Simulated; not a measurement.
# B7, a composed functional: a self-consistent calculation at fixed positions

Program: an electronic-structure code (development build), plane waves with its own PAW datasets. The cell is a crystal's, with a point defect. It was generated, and needn't be a real material.

## Input

Lengths are in Å, energies in eV and positions fractional. Keys for the starting density, mixing and convergence are left out.

```yaml
crystal:
  lattice:
    - [-1.174881, 1.132341, 3.607028]
    - [2.309098, -2.348773, 2.419161]
    - [3.492422, 1.182829, -1.229912]
  atoms:
    - { symbol: B, position: [0.004673, 0.496816, 0.056673] }
    - { symbol: B, position: [0.437695, 0.469898, 0.441751] }
    - { symbol: B, position: [0.467854, 0.248666, 0.013864] }
    - { symbol: B, position: [0.502035, 0.049805, 0.50099] }
    - { symbol: B, position: [0.50896, 0.713279, 0.009998] }
    - { symbol: B, position: [0.959932, 0.775265, 0.434459] }
    - { symbol: B, position: [0.945677, 0.25186, 0.473871] }
kpoints:
  mp_grid: { grid: [5, 5, 6], shift: [0.0, 0.0, 0.5] }
magnetization:
  spin_polarized: false
scf:
  occupations: { method: fermi_dirac }
  lower_state_search: "off"
hamiltonian:
  pseudopotentials: { kind: paw }
  xc: { exchange: { rpbe: 0.13, b88: 0.87 }, correlation: pbe }
basis:
  ecutwfc: 420
```

## Result

- Free energy: -1084.9813 eV per cell, -154.9973 eV per atom (its zero depends on the PAW datasets)
- Energy extrapolated to zero smearing: -1084.9503 eV per cell
- Valence electrons: 21
- k-points at the start of the run: 75
- Spin: not polarised

Electrons near each atom are the smooth valence density's integral over a sphere (radii in Å: B 1.15). The spheres may overlap, only waves up to 11 Å⁻¹ are summed, and the values aren't ionic charges.

| Atom | Electrons |
|---|---|
| B 1 | 3.10 |
| B 2 | 3.40 |
| B 3 | 2.99 |
| B 4 | 2.98 |
| B 5 | 2.94 |
| B 6 | 2.86 |
| B 7 | 3.00 |

Long-wave Fourier components of the smooth valence density, as its integral over the cell times exp(-iG·r), in electrons:

| h k l | d, Å | Re | Im |
|---|---|---|---|
| 0 1 0 | 3.837 | -2.03 | -1.04 |
| 1 0 -1 | 3.358 | -1.45 | 0.05 |
| 1 0 0 | 3.321 | -1.55 | 0.04 |
| 0 0 1 | 3.297 | -1.41 | -2.26 |
| 1 1 0 | 3.027 | -1.20 | 1.33 |
| 0 1 1 | 2.942 | -1.52 | 1.68 |
| 1 1 -1 | 2.569 | -1.56 | -0.93 |
| 1 -1 -1 | 2.487 | -0.32 | 0.19 |
| 0 1 -1 | 2.213 | -0.95 | -0.11 |
| 1 -1 0 | 2.193 | -0.16 | 0.00 |
| 1 1 1 | 1.997 | -0.24 | -0.43 |
| 1 2 0 | 1.948 | -0.11 | -0.01 |
| 2 0 -1 | 1.936 | -0.45 | -0.18 |
| 1 0 -2 | 1.922 | -0.56 | 0.07 |

This state isn't known to be the ground state.
